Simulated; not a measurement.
# Si2Y, PBE: a self-consistent calculation at fixed positions

Program: an electronic-structure code (development build), plane waves with its own PAW datasets. The cell is a known structure type with other elements put in, at an estimated volume. It was generated, and needn't be a real material.

## Input

Lengths are in Å, energies in eV and positions fractional. Keys for the starting density, mixing and convergence are left out.

```yaml
crystal:
  lattice:
    - [2.060387, 3.568692, 0.0]
    - [-2.060387, 3.568692, 0.0]
    - [0.0, 0.0, 4.023896]
  atoms:
    - { symbol: Si, position: [0.3333, 0.3334, 0.5] }
    - { symbol: Si, position: [0.6666, 0.6667, 0.5] }
    - { symbol: "Y", position: [0.0, 0.0, 0.0] }
kpoints:
  mp_grid: { grid: [5, 5, 5], shift: [0.0, 0.0, 0.5] }
magnetization:
  spin_polarized: false
scf:
  occupations: { method: gaussian, width: 0.0348 }
  lower_state_search: "off"
hamiltonian:
  pseudopotentials: { kind: paw }
  xc: pbe
basis:
  ecutwfc: 420
```

## Result

- Free energy: -5121.9298 eV per cell, -1707.3099 eV per atom (its zero depends on the PAW datasets)
- Energy extrapolated to zero smearing: -5121.9289 eV per cell
- Valence electrons: 19
- k-points at the start of the run: 27
- Spin: not polarised

Electrons near each atom are the smooth valence density's integral over a sphere (radii in Å: Si 1.40, Y 1.40). The spheres may overlap, only waves up to 11 Å⁻¹ are summed, and the values aren't ionic charges.

| Atom | Electrons |
|---|---|
| Si 1 | 3.54 |
| Si 2 | 3.54 |
| Y 3 | 8.89 |

Long-wave Fourier components of the smooth valence density, as its integral over the cell times exp(-iG·r), in electrons:

| h k l | d, Å | Re | Im |
|---|---|---|---|
| 0 0 1 | 4.024 | 3.00 | 0.00 |
| 0 1 0 | 3.569 | 4.63 | 0.00 |
| 1 0 0 | 3.569 | 4.63 | 0.00 |
| 1 1 0 | 3.569 | 4.63 | 0.00 |
| 0 1 1 | 2.670 | 5.19 | 0.00 |
| 0 1 -1 | 2.670 | 5.19 | 0.00 |
| 1 0 1 | 2.670 | 5.19 | 0.00 |
| 1 0 -1 | 2.670 | 5.19 | 0.00 |
| 1 1 1 | 2.670 | 5.19 | 0.00 |
| 1 1 -1 | 2.670 | 5.19 | 0.00 |
| 1 -1 0 | 2.060 | 3.16 | 0.00 |
| 1 2 0 | 2.060 | 3.16 | 0.00 |
| 2 1 0 | 2.060 | 3.16 | 0.00 |
| 0 0 2 | 2.012 | 2.89 | 0.00 |

This state isn't known to be the ground state.
